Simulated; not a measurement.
# TbGe2Co2, PBE: a self-consistent calculation at fixed positions

Program: an electronic-structure code (development build), plane waves with its own PAW datasets. The cell is strained, with displaced atoms. It was generated, and needn't be a real material.

## Input

Lengths are in Å, energies in eV and positions fractional. Keys for the starting density, mixing and convergence are left out.

```yaml
crystal:
  lattice:
    - [0.097741, 4.070421, -0.008542]
    - [4.002162, 0.097741, 0.01666]
    - [2.02881, 2.094921, -5.047032]
  atoms:
    - { symbol: Tb, position: [0.008551, 0.986082, 0.006166], spin: 6.0 }
    - { symbol: Ge, position: [0.366469, 0.357999, 0.232805] }
    - { symbol: Ge, position: [0.639554, 0.686833, 0.727094] }
    - { symbol: Co, position: [0.688877, 0.247056, 0.508535], spin: -3.0 }
    - { symbol: Co, position: [0.231847, 0.765412, 0.507301], spin: -3.0 }
kpoints:
  mp_grid: { grid: [5, 5, 4], shift: [0.5, 0.0, 0.5] }
magnetization:
  spin_polarized: true
scf:
  occupations: { method: cold, width: 0.0661 }
hamiltonian:
  pseudopotentials: { kind: paw }
  xc: pbe
basis:
  ecutwfc: 420
```

## Result

- Free energy: -28788.2136 eV per cell, -5757.6427 eV per atom (its zero depends on the PAW datasets)
- Energy extrapolated to zero smearing: -28788.2142 eV per cell
- Valence electrons: 81
- k-points at the start of the run: 50
- Spin: collinear
- Total spin moment of the cell: about 6.2 μB

Electrons near each atom are the smooth valence density's integral over a sphere (radii in Å: Tb 1.40, Ge 1.40, Co 1.39). The spheres may overlap, only waves up to 11 Å⁻¹ are summed, and the values aren't ionic charges. The spin moments are the program's own, from other spheres that don't overlap.

| Atom | Electrons | Spin moment, μB |
|---|---|---|
| Tb 1 | 16.76 | 5.85 |
| Ge 2 | 13.27 | -0.01 |
| Ge 3 | 13.52 | -0.01 |
| Co 4 | 16.94 | 0.17 |
| Co 5 | 16.88 | 0.17 |

Long-wave Fourier components of the smooth valence density, as its integral over the cell times exp(-iG·r), in electrons:

| h k l | d, Å | Re | Im |
|---|---|---|---|
| 0 0 1 | 5.051 | -15.3 | 0.86 |
| 1 0 1 | 3.779 | 0.89 | -2.27 |
| 1 0 0 | 3.767 | -4.44 | -1.41 |
| 0 1 0 | 3.729 | 3.98 | 2.66 |
| 0 1 1 | 3.707 | -6.54 | 1.07 |
| 1 1 1 | 2.923 | 5.28 | -4.62 |
| 1 -1 0 | 2.785 | 5.58 | -6.20 |
| 1 0 2 | 2.599 | 18.9 | 1.00 |
| 1 0 -1 | 2.588 | 26.6 | -1.19 |
| 0 1 -1 | 2.587 | 23.4 | -2.78 |
| 0 1 2 | 2.565 | 20.7 | 1.00 |
| 1 1 0 | 2.533 | 26.4 | 5.92 |
| 1 1 2 | 2.527 | 37.0 | 2.51 |
| 0 0 2 | 2.526 | 15.6 | -7.41 |

This state isn't known to be the ground state. An open f shell has many self-consistent states, and a run often ends in a higher one.
